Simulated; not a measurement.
# Sr2PdO3, PBE0: a self-consistent calculation at fixed positions

Program: an electronic-structure code (development build), plane waves with its own PAW datasets. The cell matches entry 1008073 of the Crystallography Open Database, at 0.989 times its volume per atom.

## Input

Lengths are in Å, energies in eV and positions fractional. Keys for the starting density, mixing and convergence are left out.

```yaml
crystal:
  lattice:
    - [0.0, 3.530399, 0.0]
    - [3.954764, 0.0, 0.0]
    - [1.977382, 1.765199, -6.395361]
  atoms:
    - { symbol: Sr, position: [0.355, 0.355, 0.29] }
    - { symbol: Sr, position: [0.645, 0.645, 0.71] }
    - { symbol: Pd, position: [0.0, 0.0, 0.0], spin: 1.0 }
    - { symbol: O, position: [0.0, 0.5, 0.0] }
    - { symbol: O, position: [0.16, 0.16, 0.68] }
    - { symbol: O, position: [0.84, 0.84, 0.32] }
kpoints:
  mp_grid: { grid: [3, 3, 2], shift: [0, 0, 0] }
magnetization:
  spin_polarized: true
scf:
  occupations: { method: cold, width: 0.0331 }
hamiltonian:
  pseudopotentials: { kind: paw }
  xc: pbe0
basis:
  ecutwfc: 420
```

## Result

The hybrid ran on the mesh above. Its free energy and density were then corrected to a 5×5×3 mesh, by adding the change that a PBE run showed between the two meshes.

- Free energy: -15774.9634 eV per cell, -2629.1606 eV per atom (its zero depends on the PAW datasets)
- Valence electrons: 56
- k-points at the start of the run: 10
- Spin: collinear, with every site's spin moment under 0.01 μB

Electrons near each atom are the smooth valence density's integral over a sphere (radii in Å: Sr 1.40, Pd 1.40, O 0.95). The spheres may overlap, only waves up to 11 Å⁻¹ are summed, and the values aren't ionic charges.

| Atom | Electrons |
|---|---|
| Sr 1 | 8.11 |
| Sr 2 | 8.11 |
| Pd 3 | 17.73 |
| O 4 | 5.79 |
| O 5 | 5.67 |
| O 6 | 5.67 |

Long-wave Fourier components of the smooth valence density, as its integral over the cell times exp(-iG·r), in electrons:

| h k l | d, Å | Re | Im |
|---|---|---|---|
| 0 0 1 | 6.395 | 12.9 | 0.00 |
| 0 1 0 | 3.778 | 6.62 | 0.00 |
| 0 1 1 | 3.778 | 6.62 | 0.00 |
| 1 0 0 | 3.403 | 16.1 | 0.00 |
| 1 0 1 | 3.403 | 16.1 | 0.00 |
| 0 0 2 | 3.198 | 1.95 | 0.00 |
| 0 1 2 | 2.900 | 6.18 | 0.00 |
| 0 1 -1 | 2.900 | 6.18 | 0.00 |
| 1 0 2 | 2.719 | 13.9 | 0.00 |
| 1 0 -1 | 2.719 | 13.9 | 0.00 |
| 1 1 1 | 2.634 | 22.3 | 0.00 |
| 1 -1 0 | 2.634 | 22.3 | 0.00 |
| 1 1 0 | 2.435 | 0.61 | 0.00 |
| 1 1 2 | 2.435 | 0.61 | 0.00 |

This state isn't known to be the ground state.
